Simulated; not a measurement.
# Pb4O4H2Hg2, r2SCAN: a self-consistent calculation at fixed positions

Program: an electronic-structure code (development build), plane waves with its own PAW datasets. The cell is a known structure type with other elements put in, then strained and with its atoms displaced. It was generated, and needn't be a real material.

## Input

Lengths are in Å, energies in eV and positions fractional. Keys for the starting density, mixing and convergence are left out.

```yaml
crystal:
  lattice:
    - [0.001308, 3.88542, -0.003018]
    - [6.474998, -1.940521, -0.003272]
    - [3.197381, 0.007685, -8.486176]
  atoms:
    - { symbol: Pb, position: [0.656728, 0.294235, 0.461701] }
    - { symbol: Pb, position: [0.338301, 0.691593, 0.540029] }
    - { symbol: Pb, position: [0.66507, 0.324504, 0.862653] }
    - { symbol: Pb, position: [0.333252, 0.666296, 0.143411] }
    - { symbol: O, position: [0.71626, 0.4903, 0.62198] }
    - { symbol: O, position: [0.249065, 0.515383, 0.378369] }
    - { symbol: O, position: [0.741195, 0.473227, 0.166058] }
    - { symbol: O, position: [0.255443, 0.517988, 0.824632] }
    - { symbol: H, position: [0.685186, 0.373542, 0.114107] }
    - { symbol: H, position: [0.300165, 0.619232, 0.878744] }
    - { symbol: Hg, position: [0.480761, 0.995246, 0.768131] }
    - { symbol: Hg, position: [0.488126, 0.000523, 0.23643] }
kpoints:
  mp_grid: { grid: [5, 3, 2], shift: [0.5, 0.5, 0.5] }
magnetization:
  spin_polarized: false
scf:
  occupations: { method: gaussian, width: 0.0313 }
  lower_state_search: "off"
hamiltonian:
  pseudopotentials: { kind: paw }
  xc: r2scan
basis:
  ecutwfc: 500
```

## Result

- Free energy: -77639.4334 eV per cell, -6469.9528 eV per atom (its zero depends on the PAW datasets)
- Energy extrapolated to zero smearing: -77639.4321 eV per cell
- Valence electrons: 122
- k-points at the start of the run: 15
- Spin: not polarised

Electrons near each atom are the smooth valence density's integral over a sphere (radii in Å: Pb 1.40, O 0.95, H 0.66, Hg 1.40). The spheres may overlap, only waves up to 11 Å⁻¹ are summed, and the values aren't ionic charges.

| Atom | Electrons |
|---|---|
| Pb 1 | 12.02 |
| Pb 2 | 12.10 |
| Pb 3 | 12.25 |
| Pb 4 | 12.29 |
| O 5 | 5.77 |
| O 6 | 5.80 |
| O 7 | 5.93 |
| O 8 | 5.92 |
| H 9 | 1.20 |
| H 10 | 1.13 |
| Hg 11 | 18.75 |
| Hg 12 | 18.75 |

Long-wave Fourier components of the smooth valence density, as its integral over the cell times exp(-iG·r), in electrons:

| h k l | d, Å | Re | Im |
|---|---|---|---|
| 0 0 1 | 8.484 | -6.23 | -0.02 |
| 0 1 0 | 6.058 | -6.49 | -0.31 |
| 0 1 1 | 6.042 | 13.7 | -0.48 |
| 0 1 -1 | 4.268 | -1.96 | -0.41 |
| 0 1 2 | 4.251 | -6.41 | 0.77 |
| 0 0 2 | 4.242 | -22.0 | 0.47 |
| 1 0 0 | 3.700 | -49.6 | -3.18 |
| 1 -1 0 | 3.700 | -50.8 | -1.88 |
| 1 0 1 | 3.536 | -3.86 | -0.06 |
| 1 -1 -1 | 3.532 | -4.78 | -1.80 |
| 1 -1 1 | 3.266 | 6.30 | 0.04 |
| 1 0 -1 | 3.263 | 5.22 | 0.82 |
| 0 2 1 | 3.238 | 0.43 | 1.53 |
| 0 2 0 | 3.029 | 22.6 | -0.72 |

This state isn't known to be the ground state.
